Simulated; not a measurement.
# Th2O2Te2, r2SCAN: a self-consistent calculation at fixed positions

Program: an electronic-structure code (development build), plane waves with its own PAW datasets. The cell is strained, with displaced atoms. It was generated, and needn't be a real material.

## Input

Lengths are in Å, energies in eV and positions fractional. Keys for the starting density, mixing and convergence are left out.

```yaml
crystal:
  lattice:
    - [4.12496, 0.190532, 0.024598]
    - [0.190532, 4.099625, 0.075973]
    - [0.045092, 0.139272, 7.408087]
  atoms:
    - { symbol: Th, position: [0.992309, 0.483023, 0.174269] }
    - { symbol: Th, position: [0.464415, 0.987337, 0.825464] }
    - { symbol: O, position: [0.986149, 0.95271, 0.045741] }
    - { symbol: O, position: [0.481725, 0.502002, 0.991307] }
    - { symbol: Te, position: [0.015666, 0.525395, 0.62637] }
    - { symbol: Te, position: [0.517862, 0.98023, 0.373504] }
kpoints:
  mp_grid: { grid: [5, 5, 3], shift: [0.5, 0.5, 0.0] }
magnetization:
  spin_polarized: false
scf:
  occupations: { method: fermi_dirac }
  lower_state_search: "off"
hamiltonian:
  pseudopotentials: { kind: paw }
  xc: r2scan
basis:
  ecutwfc: 500
```

## Result

- Free energy: -41626.7813 eV per cell, -6937.7969 eV per atom (its zero depends on the PAW datasets)
- Energy extrapolated to zero smearing: -41626.7802 eV per cell
- Valence electrons: 68
- k-points at the start of the run: 38
- Spin: not polarised

Electrons near each atom are the smooth valence density's integral over a sphere (radii in Å: Th 1.40, O 0.95, Te 1.40). The spheres may overlap, only waves up to 11 Å⁻¹ are summed, and the values aren't ionic charges.

| Atom | Electrons |
|---|---|
| Th 1 | 8.67 |
| Th 2 | 8.51 |
| O 3 | 5.81 |
| O 4 | 5.77 |
| Te 5 | 14.33 |
| Te 6 | 14.35 |

Long-wave Fourier components of the smooth valence density, as its integral over the cell times exp(-iG·r), in electrons:

| h k l | d, Å | Re | Im |
|---|---|---|---|
| 0 0 1 | 7.404 | -0.27 | -1.36 |
| 1 0 0 | 4.112 | 0.18 | -1.07 |
| 0 1 0 | 4.084 | -0.19 | 4.76 |
| 0 0 2 | 3.702 | 2.28 | -2.21 |
| 0 1 1 | 3.633 | -1.26 | -8.50 |
| 1 0 1 | 3.609 | 2.99 | 3.95 |
| 1 0 -1 | 3.580 | -3.16 | -5.32 |
| 0 1 -1 | 3.522 | 0.21 | 7.16 |
| 1 1 0 | 3.041 | -17.6 | 2.73 |
| 1 1 1 | 2.848 | 16.8 | -0.78 |
| 0 1 2 | 2.794 | -0.33 | 21.2 |
| 1 1 -1 | 2.780 | 18.2 | 0.41 |
| 1 -1 0 | 2.773 | -15.2 | 0.89 |
| 1 0 2 | 2.764 | -1.60 | -25.2 |

This state isn't known to be the ground state.
